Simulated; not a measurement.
# Cu2P8, r2SCAN: a self-consistent calculation at fixed positions

Program: an electronic-structure code (development build), plane waves with its own PAW datasets. The cell is a known structure type with other elements put in, at an estimated volume. It was generated, and needn't be a real material.

## Input

Lengths are in Å, energies in eV and positions fractional. Keys for the starting density, mixing and convergence are left out.

```yaml
crystal:
  lattice:
    - [5.131575, 0.0, 0.0]
    - [0.0, 5.053677, 0.0]
    - [1.227206, 0.0, 7.35715]
  atoms:
    - { symbol: Cu, position: [0.0, 0.0, 0.0] }
    - { symbol: Cu, position: [0.0, 0.5, 0.5] }
    - { symbol: P, position: [0.259, 0.295, 0.75] }
    - { symbol: P, position: [0.741, 0.795, 0.75] }
    - { symbol: P, position: [0.741, 0.705, 0.25] }
    - { symbol: P, position: [0.259, 0.205, 0.25] }
    - { symbol: P, position: [0.398, 0.897, 0.403] }
    - { symbol: P, position: [0.602, 0.397, 0.097] }
    - { symbol: P, position: [0.602, 0.103, 0.597] }
    - { symbol: P, position: [0.398, 0.603, 0.903] }
kpoints:
  mp_grid: { grid: [4, 4, 3], shift: [0.0, 0.5, 0.0] }
magnetization:
  spin_polarized: false
scf:
  occupations: { method: fermi_dirac }
  lower_state_search: "off"
hamiltonian:
  pseudopotentials: { kind: paw }
  xc: r2scan
basis:
  ecutwfc: 500
```

## Result

- Free energy: -19335.2452 eV per cell, -1933.5245 eV per atom (its zero depends on the PAW datasets)
- Energy extrapolated to zero smearing: -19335.1843 eV per cell
- Valence electrons: 78
- k-points at the start of the run: 14
- Spin: not polarised

Electrons near each atom are the smooth valence density's integral over a sphere (radii in Å: Cu 1.40, P 1.39). The spheres may overlap, only waves up to 11 Å⁻¹ are summed, and the values aren't ionic charges.

| Atom | Electrons |
|---|---|
| Cu 1 | 18.19 |
| Cu 2 | 18.19 |
| P 3 | 4.76 |
| P 4 | 4.76 |
| P 5 | 4.76 |
| P 6 | 4.76 |
| P 7 | 4.93 |
| P 8 | 4.93 |
| P 9 | 4.93 |
| P 10 | 4.93 |

Long-wave Fourier components of the smooth valence density, as its integral over the cell times exp(-iG·r), in electrons:

| h k l | d, Å | Re | Im |
|---|---|---|---|
| 1 0 0 | 5.062 | 22.5 | 0.00 |
| 0 1 1 | 4.166 | 25.3 | 0.00 |
| 0 1 -1 | 4.166 | 25.3 | 0.00 |
| 0 0 2 | 3.679 | 25.0 | 0.00 |
| 1 1 0 | 3.576 | -5.69 | 0.00 |
| 1 -1 0 | 3.576 | 5.69 | 0.00 |
| 1 1 1 | 3.374 | 30.3 | 0.00 |
| 1 -1 1 | 3.374 | 30.3 | 0.00 |
| 1 0 2 | 3.240 | 32.9 | 0.00 |
| 1 1 -1 | 3.079 | 37.4 | 0.00 |
| 1 -1 -1 | 3.079 | 37.4 | 0.00 |
| 0 1 2 | 2.974 | -3.79 | 0.00 |
| 0 1 -2 | 2.974 | 3.79 | 0.00 |
| 1 0 -2 | 2.767 | 23.5 | 0.00 |

This state isn't known to be the ground state.
